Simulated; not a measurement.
# Mg4Sn4Sr4, a composed functional: a self-consistent calculation at fixed positions

Program: an electronic-structure code (development build), plane waves with its own PAW datasets. The cell matches entry 1523525 of the Crystallography Open Database, at 1.005 times its volume per atom.

## Input

Lengths are in Å, energies in eV and positions fractional. Keys for the starting density, mixing and convergence are left out.

```yaml
crystal:
  lattice:
    - [8.19347412, 0.0, 0.0]
    - [0.0, 4.92810424, 0.0]
    - [0.0, 0.0, 8.76441302]
  atoms:
    - { symbol: Mg, position: [0.644, 0.25, 0.066] }
    - { symbol: Mg, position: [0.856, 0.75, 0.566] }
    - { symbol: Mg, position: [0.144, 0.25, 0.434] }
    - { symbol: Mg, position: [0.356, 0.75, 0.934] }
    - { symbol: Sn, position: [0.278, 0.25, 0.108] }
    - { symbol: Sn, position: [0.222, 0.75, 0.608] }
    - { symbol: Sn, position: [0.778, 0.25, 0.392] }
    - { symbol: Sn, position: [0.722, 0.75, 0.892] }
    - { symbol: Sr, position: [0.511, 0.25, 0.688] }
    - { symbol: Sr, position: [0.989, 0.75, 0.188] }
    - { symbol: Sr, position: [0.011, 0.25, 0.812] }
    - { symbol: Sr, position: [0.489, 0.75, 0.312] }
kpoints:
  mp_grid: { grid: [3, 4, 2], shift: [0.0, 0.5, 0.5] }
magnetization:
  spin_polarized: false
scf:
  occupations: { method: fermi_dirac }
  lower_state_search: "off"
hamiltonian:
  pseudopotentials: { kind: paw }
  xc: { exchange: rpw86, correlation: pbe }
basis:
  ecutwfc: 420
```

## Result

- Free energy: -46362.0439 eV per cell, -3863.5037 eV per atom (its zero depends on the PAW datasets)
- Energy extrapolated to zero smearing: -46362.0251 eV per cell
- Valence electrons: 136
- k-points at the start of the run: 4
- Spin: not polarised

Electrons near each atom are the smooth valence density's integral over a sphere (radii in Å: Mg 1.40, Sn 1.40, Sr 1.40). The spheres may overlap, only waves up to 11 Å⁻¹ are summed, and the values aren't ionic charges.

| Atom | Electrons |
|---|---|
| Mg 1 | 8.90 |
| Mg 2 | 8.90 |
| Mg 3 | 8.90 |
| Mg 4 | 8.90 |
| Sn 5 | 12.37 |
| Sn 6 | 12.37 |
| Sn 7 | 12.37 |
| Sn 8 | 12.37 |
| Sr 9 | 8.03 |
| Sr 10 | 8.03 |
| Sr 11 | 8.03 |
| Sr 12 | 8.03 |

Long-wave Fourier components of the smooth valence density, as its integral over the cell times exp(-iG·r), in electrons:

| h k l | d, Å | Re | Im |
|---|---|---|---|
| 1 0 1 | 5.985 | -14.8 | 0.00 |
| 1 0 -1 | 5.985 | -14.8 | 0.00 |
| 0 0 2 | 4.382 | 12.6 | 0.00 |
| 0 1 1 | 4.296 | -15.9 | 0.00 |
| 0 1 -1 | 4.296 | 15.9 | 0.00 |
| 2 0 0 | 4.097 | -21.7 | 0.00 |
| 1 0 2 | 3.864 | -19.0 | 0.00 |
| 1 0 -2 | 3.864 | 19.0 | 0.00 |
| 1 1 1 | 3.804 | -8.34 | 0.00 |
| 1 1 -1 | 3.804 | -8.34 | 0.00 |
| 1 -1 1 | 3.804 | 8.34 | 0.00 |
| 1 -1 -1 | 3.804 | 8.34 | 0.00 |
| 2 0 1 | 3.711 | -0.73 | 0.00 |
| 2 0 -1 | 3.711 | 0.73 | 0.00 |

This state isn't known to be the ground state.
